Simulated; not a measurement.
# RuNiF4, revPBE with spin-orbit coupling: a self-consistent calculation at fixed positions

Program: an electronic-structure code (development build), plane waves with its own PAW datasets. The cell is a known structure type with other elements put in, at an estimated volume. It was generated, and needn't be a real material.

## Input

Lengths are in Å, energies in eV and positions fractional. Keys for the starting density, mixing and convergence are left out.

```yaml
crystal:
  lattice:
    - [3.213548, 0.0, 0.0]
    - [0.0, 3.213548, 0.0]
    - [0.0, 0.0, 5.538992]
  atoms:
    - { symbol: Ru, position: [0.5, 0.5, 0.5], spin: 2, spin_axis: [1.0, 0.0, 0.0] }
    - { symbol: Ni, position: [0.0, 0.0, 0.0], spin: 2, spin_axis: [1.0, 0.0, 0.0] }
    - { symbol: F, position: [0.5, 0.0, 0.0] }
    - { symbol: F, position: [0.0, 0.5, 0.0] }
    - { symbol: F, position: [0.0, 0.0, 0.277] }
    - { symbol: F, position: [0.0, 0.0, 0.723] }
kpoints:
  mp_grid: { grid: [6, 6, 3], shift: [0.0, 0.0, 0.0] }
magnetization:
  noncollinear: true
  spin_orbit: true
scf:
  occupations: { method: methfessel_paxton, width: 0.0629 }
hamiltonian:
  pseudopotentials: { kind: paw_fr }
  xc: revpbe
basis:
  ecutwfc: 420
```

## Result

- Free energy: -14954.3608 eV per cell, -2492.3935 eV per atom (its zero depends on the PAW datasets)
- Energy extrapolated to zero smearing: -14954.3607 eV per cell
- Valence electrons: 62
- k-points at the start of the run: 32
- Spin: spinor wavefunctions
- Total spin moment of the cell: about (3.0, 0.0, 0.0) μB

Electrons near each atom are the smooth valence density's integral over a sphere (radii in Å: Ru 1.40, Ni 1.38, F 0.96). The spheres may overlap, only waves up to 11 Å⁻¹ are summed, and the values aren't ionic charges. The spin moments are the program's own, under a smooth weight round each atom that overlaps its neighbours', so an atom can show some of a neighbour's spin and they needn't add up to the total.

| Atom | Electrons | Spin moment (x, y, z), μB |
|---|---|---|
| Ru 1 | 14.51 | 2.33, 0.00, 0.00 |
| Ni 2 | 25.02 | -0.05, 0.00, 0.00 |
| F 3 | 7.13 | -0.01, 0.00, 0.00 |
| F 4 | 7.13 | -0.01, 0.00, 0.00 |
| F 5 | 6.98 | 0.14, 0.00, 0.00 |
| F 6 | 6.98 | 0.14, 0.00, 0.00 |

Long-wave Fourier components of the smooth valence density, as its integral over the cell times exp(-iG·r), in electrons:

| h k l | d, Å | Re | Im |
|---|---|---|---|
| 0 0 1 | 5.539 | 13.5 | 0.00 |
| 0 1 0 | 3.213 | 14.8 | 0.00 |
| 1 0 0 | 3.213 | 14.8 | 0.00 |
| 0 1 1 | 2.780 | 20.2 | 0.00 |
| 0 1 -1 | 2.780 | 20.2 | 0.00 |
| 1 0 1 | 2.780 | 20.2 | 0.00 |
| 1 0 -1 | 2.780 | 20.2 | 0.00 |
| 0 0 2 | 2.769 | 22.6 | 0.00 |
| 1 1 0 | 2.272 | 18.6 | 0.00 |
| 1 -1 0 | 2.272 | 18.6 | 0.00 |
| 1 1 1 | 2.102 | -5.42 | 0.00 |
| 1 1 -1 | 2.102 | -5.42 | 0.00 |
| 1 -1 1 | 2.102 | -5.42 | 0.00 |
| 1 -1 -1 | 2.102 | -5.42 | 0.00 |

This state isn't known to be the ground state.
